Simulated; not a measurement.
# NiSe2, LDA: a self-consistent calculation at fixed positions

Program: an electronic-structure code (development build), plane waves with its own PAW datasets. The cell is a known structure type with other elements put in, at an estimated volume. It was generated, and needn't be a real material.

## Input

Lengths are in Å, energies in eV and positions fractional. Keys for the starting density, mixing and convergence are left out.

```yaml
crystal:
  lattice:
    - [3.635947, 0.0, 0.0]
    - [-1.817973, 3.148823, 0.0]
    - [0.0, 0.0, 5.034815]
  atoms:
    - { symbol: Ni, position: [0.0, 0.0, 0.0] }
    - { symbol: Se, position: [0.3333, 0.6667, 0.25] }
    - { symbol: Se, position: [0.6667, 0.3333, 0.75] }
kpoints:
  mp_grid: { grid: [6, 6, 4], shift: [0.0, 0.0, 0.0] }
magnetization:
  spin_polarized: false
scf:
  occupations: { method: fermi_dirac }
  lower_state_search: "off"
hamiltonian:
  pseudopotentials: { kind: paw }
  xc: lda
basis:
  ecutwfc: 420
```

## Result

- Free energy: -16540.6882 eV per cell, -5513.5627 eV per atom (its zero depends on the PAW datasets)
- Energy extrapolated to zero smearing: -16540.6598 eV per cell
- Valence electrons: 50
- k-points at the start of the run: 47
- Spin: not polarised

Electrons near each atom are the smooth valence density's integral over a sphere (radii in Å: Ni 1.38, Se 1.40). The spheres may overlap, only waves up to 11 Å⁻¹ are summed, and the values aren't ionic charges.

| Atom | Electrons |
|---|---|
| Ni 1 | 17.81 |
| Se 2 | 14.91 |
| Se 3 | 14.91 |

Long-wave Fourier components of the smooth valence density, as the integral over the cell of the density times exp(-iG·r), in electrons:

| h k l | d, Å | Re | Im |
|---|---|---|---|
| 0 0 1 | 5.035 | 16.1 | 0.00 |
| 0 1 0 | 3.149 | 2.75 | 0.00 |
| 1 0 0 | 3.149 | 2.75 | 0.00 |
| 1 -1 0 | 3.149 | 2.74 | 0.00 |
| 0 1 1 | 2.670 | 30.0 | 0.00 |
| 0 1 -1 | 2.670 | -4.55 | 0.00 |
| 1 0 1 | 2.670 | -4.55 | 0.00 |
| 1 0 -1 | 2.670 | 30.0 | 0.00 |
| 1 -1 1 | 2.670 | 30.0 | 0.00 |
| 1 -1 -1 | 2.670 | -4.54 | 0.00 |
| 0 0 2 | 2.517 | -6.79 | 0.00 |
| 0 1 2 | 1.966 | 17.9 | 0.00 |
| 0 1 -2 | 1.966 | 17.9 | 0.00 |
| 1 0 2 | 1.966 | 17.9 | 0.00 |

This state isn't known to be the ground state. Spin polarisation was switched off, and a magnetic state may lie much lower.
